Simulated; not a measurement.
# H2PtS2, PBEsol: a self-consistent calculation at fixed positions

Program: an electronic-structure code (development build), plane waves with its own PAW datasets. The cell is a known structure type with other elements put in, then strained and with its atoms displaced. It was generated, and needn't be a real material.

## Input

Lengths are in Å, energies in eV and positions fractional. Keys for the starting density, mixing and convergence are left out.

```yaml
crystal:
  lattice:
    - [0.031465, -0.077169, 2.816647]
    - [3.675791, -2.984018, 1.52548]
    - [3.583205, 2.903127, -1.443356]
  atoms:
    - { symbol: H, position: [0.5186, 0.670296, 0.713027] }
    - { symbol: H, position: [0.483972, 0.321462, 0.296273] }
    - { symbol: Pt, position: [0.98623, 0.011977, 0.993062] }
    - { symbol: S, position: [0.737668, 0.765713, 0.240059] }
    - { symbol: S, position: [0.306802, 0.208193, 0.788788] }
kpoints:
  mp_grid: { grid: [7, 4, 4], shift: [0.0, 0.5, 0.0] }
magnetization:
  spin_polarized: false
scf:
  occupations: { method: fermi_dirac }
  lower_state_search: "off"
hamiltonian:
  pseudopotentials: { kind: paw }
  xc: pbesol
basis:
  ecutwfc: 420
```

## Result

- Free energy: -14171.6049 eV per cell, -2834.3210 eV per atom (its zero depends on the PAW datasets)
- Energy extrapolated to zero smearing: -14171.5633 eV per cell
- Valence electrons: 32
- k-points at the start of the run: 56
- Spin: not polarised

Electrons near each atom are the smooth valence density's integral over a sphere (radii in Å: H 0.66, Pt 1.40, S 1.32). The spheres may overlap, only waves up to 11 Å⁻¹ are summed, and the values aren't ionic charges.

| Atom | Electrons |
|---|---|
| H 1 | 0.46 |
| H 2 | 0.46 |
| Pt 3 | 19.32 |
| S 4 | 6.34 |
| S 5 | 7.81 |

Long-wave Fourier components of the smooth valence density, as its integral over the cell times exp(-iG·r), in electrons:

| h k l | d, Å | Re | Im |
|---|---|---|---|
| 0 1 0 | 4.579 | 14.9 | -0.95 |
| 0 0 1 | 4.487 | 14.8 | 0.51 |
| 0 1 1 | 3.628 | 18.1 | -0.45 |
| 0 1 -1 | 2.901 | 7.06 | -2.04 |
| 1 1 0 | 2.642 | 5.82 | 0.37 |
| 1 0 -1 | 2.604 | 5.78 | 0.62 |
| 1 1 -1 | 2.586 | 7.83 | -0.36 |
| 1 0 0 | 2.480 | 7.07 | 0.92 |
| 0 2 0 | 2.289 | 4.80 | -1.70 |
| 0 2 1 | 2.249 | 9.10 | -0.83 |
| 0 0 2 | 2.243 | 4.53 | 1.23 |
| 0 1 2 | 2.216 | 8.66 | 0.11 |
| 1 2 0 | 2.135 | 7.28 | -0.42 |
| 1 0 -2 | 2.077 | 7.19 | 0.04 |

This state isn't known to be the ground state.
